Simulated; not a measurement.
# Nd2Be8La2, PBE: a self-consistent calculation at fixed positions

Program: an electronic-structure code (development build), plane waves with its own PAW datasets. The cell is disordered. It was generated, and needn't be a real material.

## Input

Lengths are in Å, energies in eV and positions fractional. Keys for the starting density, mixing and convergence are left out.

```yaml
crystal:
  lattice:
    - [5.895284, 0.208353, -1.357349]
    - [-0.209669, 6.162956, 0.382467]
    - [0.184962, -0.197811, 5.518939]
  atoms:
    - { symbol: Nd, position: [0.734754, 0.720884, 0.036796] }
    - { symbol: Nd, position: [0.141738, 0.156459, 0.148053] }
    - { symbol: Be, position: [0.893912, 0.382028, 0.796958] }
    - { symbol: Be, position: [0.18053, 0.714649, 0.281982] }
    - { symbol: Be, position: [0.483078, 0.069634, 0.934687] }
    - { symbol: Be, position: [0.715527, 0.293001, 0.081589] }
    - { symbol: Be, position: [0.190805, 0.379123, 0.688988] }
    - { symbol: Be, position: [0.196746, 0.605607, 0.9469] }
    - { symbol: Be, position: [0.628509, 0.06065, 0.325484] }
    - { symbol: Be, position: [0.958478, 0.458077, 0.383524] }
    - { symbol: La, position: [0.531939, 0.462486, 0.464523] }
    - { symbol: La, position: [0.002217, 0.908949, 0.621484] }
kpoints:
  mp_grid: { grid: [3, 3, 4], shift: [0.5, 0.5, 0.5] }
magnetization:
  spin_polarized: false
scf:
  occupations: { method: fermi_dirac }
  lower_state_search: "off"
hamiltonian:
  pseudopotentials: { kind: paw }
  xc: pbe
basis:
  ecutwfc: 420
```

## Result

- Free energy: -27894.4944 eV per cell, -2324.5412 eV per atom (its zero depends on the PAW datasets)
- Energy extrapolated to zero smearing: -27893.9309 eV per cell
- Valence electrons: 66
- k-points at the start of the run: 18
- Spin: not polarised

Electrons near each atom are the smooth valence density's integral over a sphere (radii in Å: Nd 1.40, Be 1.31, La 1.40). The spheres may overlap, only waves up to 11 Å⁻¹ are summed, and the values aren't ionic charges.

| Atom | Electrons |
|---|---|
| Nd 1 | 11.75 |
| Nd 2 | 11.76 |
| Be 3 | 2.15 |
| Be 4 | 2.00 |
| Be 5 | 1.79 |
| Be 6 | 2.19 |
| Be 7 | 2.10 |
| Be 8 | 1.94 |
| Be 9 | 1.89 |
| Be 10 | 2.12 |
| La 11 | 8.46 |
| La 12 | 8.41 |

Long-wave Fourier components of the smooth valence density, as its integral over the cell times exp(-iG·r), in electrons:

| h k l | d, Å | Re | Im |
|---|---|---|---|
| 0 1 0 | 6.176 | 0.18 | 1.52 |
| 1 0 0 | 5.940 | 7.75 | 3.51 |
| 0 0 1 | 5.421 | 5.46 | -8.10 |
| 1 0 -1 | 4.453 | 4.97 | 1.65 |
| 1 -1 0 | 4.298 | 22.7 | -5.50 |
| 1 1 0 | 4.264 | -1.16 | -5.86 |
| 0 1 1 | 4.121 | -1.45 | 2.67 |
| 0 1 -1 | 4.028 | 8.78 | 2.58 |
| 1 0 1 | 3.668 | 0.68 | 4.61 |
| 1 -1 -1 | 3.655 | 2.38 | 8.14 |
| 1 1 -1 | 3.570 | -8.62 | -12.5 |
| 1 1 1 | 3.169 | -20.2 | -3.63 |
| 1 -1 1 | 3.139 | 4.25 | -1.68 |
| 0 2 0 | 3.088 | -2.88 | -2.66 |

This state isn't known to be the ground state.
